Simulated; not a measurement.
# Tb10O6, r2SCAN: a self-consistent calculation at fixed positions

Program: an electronic-structure code (development build), plane waves with its own PAW datasets. The cell is a known structure type with other elements put in, at an estimated volume. It was generated, and needn't be a real material.

## Input

Lengths are in Å, energies in eV and positions fractional. Keys for the starting density, mixing and convergence are left out.

```yaml
crystal:
  lattice:
    - [4.064573, 7.040046, 0.0]
    - [-4.064573, 7.040046, 0.0]
    - [0.0, 0.0, 6.159852]
  atoms:
    - { symbol: Tb, position: [0.3333, 0.3334, 0.0] }
    - { symbol: Tb, position: [0.6666, 0.6667, 0.5] }
    - { symbol: Tb, position: [0.6667, 0.6666, 0.0] }
    - { symbol: Tb, position: [0.3334, 0.3333, 0.5] }
    - { symbol: O, position: [0.6047, 0.3953, 0.25] }
    - { symbol: O, position: [0.6047, 0.0, 0.75] }
    - { symbol: O, position: [0.0, 0.6047, 0.25] }
    - { symbol: O, position: [0.3953, 0.6047, 0.75] }
    - { symbol: O, position: [0.3953, 0.0, 0.25] }
    - { symbol: O, position: [0.0, 0.3953, 0.75] }
    - { symbol: Tb, position: [0.2415, 0.7585, 0.25] }
    - { symbol: Tb, position: [0.2415, 0.0, 0.75] }
    - { symbol: Tb, position: [0.0, 0.2415, 0.25] }
    - { symbol: Tb, position: [0.7585, 0.2415, 0.75] }
    - { symbol: Tb, position: [0.7585, 0.0, 0.25] }
    - { symbol: Tb, position: [0.0, 0.7585, 0.75] }
kpoints:
  mp_grid: { grid: [3, 3, 3], shift: [0.0, 0.0, 0.5] }
magnetization:
  spin_polarized: false
scf:
  occupations: { method: fermi_dirac }
hamiltonian:
  pseudopotentials: { kind: paw }
  xc: r2scan
basis:
  ecutwfc: 500
```

## Result

- Free energy: -102927.0774 eV per cell, -6432.9423 eV per atom (its zero depends on the PAW datasets)
- Energy extrapolated to zero smearing: -102926.1412 eV per cell
- Valence electrons: 226
- k-points at the start of the run: 14 (the crystal's symmetry wasn't imposed)
- Spin: not polarised

Electrons near each atom are the smooth valence density's integral over a sphere (radii in Å: Tb 1.40, O 0.95). The spheres may overlap, only waves up to 11 Å⁻¹ are summed, and the values aren't ionic charges.

| Atom | Electrons |
|---|---|
| Tb 1 | 16.90 |
| Tb 2 | 16.90 |
| Tb 3 | 16.90 |
| Tb 4 | 16.90 |
| O 5 | 5.47 |
| O 6 | 5.47 |
| O 7 | 5.47 |
| O 8 | 5.47 |
| O 9 | 5.47 |
| O 10 | 5.47 |
| Tb 11 | 16.82 |
| Tb 12 | 16.82 |
| Tb 13 | 16.82 |
| Tb 14 | 16.82 |
| Tb 15 | 16.82 |
| Tb 16 | 16.82 |

Long-wave Fourier components of the smooth valence density, as its integral over the cell times exp(-iG·r), in electrons:

| h k l | d, Å | Re | Im |
|---|---|---|---|
| 0 1 0 | 7.040 | -2.95 | 0.00 |
| 1 0 0 | 7.040 | -2.95 | 0.00 |
| 1 1 0 | 7.040 | -2.93 | 0.00 |
| 0 0 1 | 6.160 | 0.00 | 0.04 |
| 0 1 1 | 4.636 | -0.02 | -0.01 |
| 0 1 -1 | 4.636 | -0.02 | 0.01 |
| 1 0 1 | 4.636 | 0.02 | -0.01 |
| 1 0 -1 | 4.636 | 0.02 | 0.01 |
| 1 -1 0 | 4.065 | 18.0 | 0.00 |
| 1 2 0 | 4.065 | 18.0 | 0.00 |
| 2 1 0 | 4.065 | 18.0 | 0.00 |
| 0 2 0 | 3.520 | -36.4 | 0.00 |
| 2 0 0 | 3.520 | -36.4 | 0.00 |
| 2 2 0 | 3.520 | -36.4 | 0.00 |

This state isn't known to be the ground state.
